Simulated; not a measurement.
# Er2As4Cu2, r2SCAN +U: a self-consistent calculation at fixed positions

Program: an electronic-structure code (development build), plane waves with its own PAW datasets. The cell is strained, with displaced atoms. It was generated, and needn't be a real material.

## Input

Lengths are in Å, energies in eV and positions fractional. Keys for the starting density, mixing and convergence are left out.

```yaml
crystal:
  lattice:
    - [3.819932, -0.055254, -0.031564]
    - [-0.055254, 3.788875, 0.063586]
    - [-0.08005, 0.161261, 10.155991]
  atoms:
    - { symbol: Er, position: [0.32921, 0.261501, 0.221817] }
    - { symbol: Er, position: [0.714308, 0.713676, 0.76766] }
    - { symbol: As, position: [0.728965, 0.196775, 0.052061] }
    - { symbol: As, position: [0.230855, 0.761147, 0.991799] }
    - { symbol: As, position: [0.747325, 0.738407, 0.331703] }
    - { symbol: As, position: [0.335344, 0.278468, 0.66259] }
    - { symbol: Cu, position: [0.718933, 0.205826, 0.507325] }
    - { symbol: Cu, position: [0.24485, 0.808184, 0.522801] }
kpoints:
  mp_grid: { grid: [5, 5, 2], shift: [0.5, 0.5, 0.5] }
magnetization:
  spin_polarized: false
scf:
  occupations: { method: fermi_dirac }
hamiltonian:
  pseudopotentials: { kind: paw }
  xc: r2scan
  hubbard:
    projectors: all-electron-ortho-atomic
    sites: [{ species: As, l: p, u_eff: 3.23 }]
basis:
  ecutwfc: 500
```

## Result

- Free energy: -56908.5642 eV per cell, -7113.5705 eV per atom (its zero depends on the PAW datasets)
- Energy extrapolated to zero smearing: -56908.2024 eV per cell
- Valence electrons: 142
- k-points at the start of the run: 25
- Spin: not polarised

Electrons near each atom are the smooth valence density's integral over a sphere (radii in Å: Er 1.40, As 1.40, Cu 1.40). The spheres may overlap, only waves up to 11 Å⁻¹ are summed, and the values aren't ionic charges.

| Atom | Electrons |
|---|---|
| Er 1 | 20.30 |
| Er 2 | 20.10 |
| As 3 | 14.34 |
| As 4 | 14.11 |
| As 5 | 14.33 |
| As 6 | 14.70 |
| Cu 7 | 18.81 |
| Cu 8 | 18.75 |

Eigenvalues of the Hubbard occupation matrices (for one spin):

- As 3 4p: 0.48 0.52 0.66
- As 4 4p: 0.46 0.48 0.73
- As 5 4p: 0.62 0.67 0.69
- As 6 4p: 0.67 0.68 0.69

Long-wave Fourier components of the smooth valence density, as the integral over the cell of the density times exp(-iG·r), in electrons:

| h k l | d, Å | Re | Im |
|---|---|---|---|
| 0 0 1 | 10.151 | -17.4 | -0.48 |
| 0 0 2 | 5.075 | 8.36 | -15.7 |
| 1 0 0 | 3.818 | -20.6 | 2.88 |
| 0 1 0 | 3.786 | 6.79 | -0.14 |
| 1 0 -1 | 3.592 | 9.56 | -1.42 |
| 0 1 1 | 3.586 | -22.3 | -2.78 |
| 1 0 1 | 3.556 | -1.87 | -1.97 |
| 0 1 -1 | 3.510 | 12.6 | 4.40 |
| 0 0 3 | 3.384 | -3.68 | 1.08 |
| 0 1 2 | 3.083 | -12.5 | -2.54 |
| 1 0 -2 | 3.074 | 30.0 | -12.4 |
| 1 0 2 | 3.029 | -9.73 | 2.41 |
| 0 1 -2 | 2.989 | 47.6 | 3.77 |
| 1 -1 0 | 2.728 | -1.00 | -13.7 |

This state isn't known to be the ground state. Spin polarisation was switched off, and a magnetic state may lie much lower.
